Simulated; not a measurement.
# Sn4Pd4Eu4, a composed functional: a self-consistent calculation at fixed positions

Program: an electronic-structure code (development build), plane waves with its own PAW datasets. The cell is a known structure type with other elements put in, at an estimated volume. It was generated, and needn't be a real material.

## Input

Lengths are in Å, energies in eV and positions fractional. Keys for the starting density, mixing and convergence are left out.

```yaml
crystal:
  lattice:
    - [7.535523, 0.0, 0.0]
    - [0.0, 4.701582, 0.0]
    - [0.0, 0.0, 7.978201]
  atoms:
    - { symbol: Sn, position: [0.301, 0.25, 0.41] }
    - { symbol: Sn, position: [0.199, 0.75, 0.91] }
    - { symbol: Sn, position: [0.801, 0.25, 0.09] }
    - { symbol: Sn, position: [0.699, 0.75, 0.59] }
    - { symbol: Pd, position: [0.199, 0.25, 0.09] }
    - { symbol: Pd, position: [0.301, 0.75, 0.59] }
    - { symbol: Pd, position: [0.699, 0.25, 0.41] }
    - { symbol: Pd, position: [0.801, 0.75, 0.91] }
    - { symbol: Eu, position: [0.0, 0.25, 0.7] }
    - { symbol: Eu, position: [0.5, 0.75, 0.2] }
    - { symbol: Eu, position: [0.5, 0.25, 0.8] }
    - { symbol: Eu, position: [0.0, 0.75, 0.3] }
kpoints:
  mp_grid: { grid: [3, 4, 3], shift: [0.0, 0.5, 0.0] }
magnetization:
  spin_polarized: false
scf:
  occupations: { method: fermi_dirac, width: 0.0396 }
  lower_state_search: "off"
hamiltonian:
  pseudopotentials: { kind: paw }
  xc: { exchange: { slater: 0.11, rpbe: 0.89 }, correlation: lyp }
basis:
  ecutwfc: 420
```

## Result

- Free energy: -86787.6285 eV per cell, -7232.3024 eV per atom (its zero depends on the PAW datasets)
- Energy extrapolated to zero smearing: -86787.4683 eV per cell
- Valence electrons: 196
- k-points at the start of the run: 8
- Spin: not polarised

Electrons near each atom are the smooth valence density's integral over a sphere (radii in Å: Sn 1.40, Pd 1.40, Eu 1.40). The spheres may overlap, only waves up to 11 Å⁻¹ are summed, and the values aren't ionic charges.

| Atom | Electrons |
|---|---|
| Sn 1 | 12.41 |
| Sn 2 | 12.41 |
| Sn 3 | 12.41 |
| Sn 4 | 12.41 |
| Pd 5 | 17.33 |
| Pd 6 | 17.33 |
| Pd 7 | 17.33 |
| Pd 8 | 17.33 |
| Eu 9 | 14.73 |
| Eu 10 | 14.73 |
| Eu 11 | 14.73 |
| Eu 12 | 14.73 |

Long-wave Fourier components of the smooth valence density, as its integral over the cell times exp(-iG·r), in electrons:

| h k l | d, Å | Re | Im |
|---|---|---|---|
| 1 0 1 | 5.478 | 12.0 | 0.00 |
| 1 0 -1 | 5.478 | 12.0 | 0.00 |
| 0 1 1 | 4.051 | -6.40 | 0.00 |
| 0 1 -1 | 4.051 | 6.40 | 0.00 |
| 0 0 2 | 3.989 | 2.45 | 0.00 |
| 2 0 0 | 3.768 | -29.0 | 0.00 |
| 1 1 1 | 3.568 | -12.2 | 0.00 |
| 1 1 -1 | 3.568 | -12.2 | 0.00 |
| 1 -1 1 | 3.568 | 12.2 | 0.00 |
| 1 -1 -1 | 3.568 | 12.2 | 0.00 |
| 1 0 2 | 3.526 | -13.1 | 0.00 |
| 1 0 -2 | 3.526 | 13.1 | 0.00 |
| 2 0 1 | 3.407 | -4.72 | 0.00 |
| 2 0 -1 | 3.407 | 4.72 | 0.00 |

A later search on this cell and these settings reached a state 9.5 meV per atom lower, so the state above isn't the ground state.
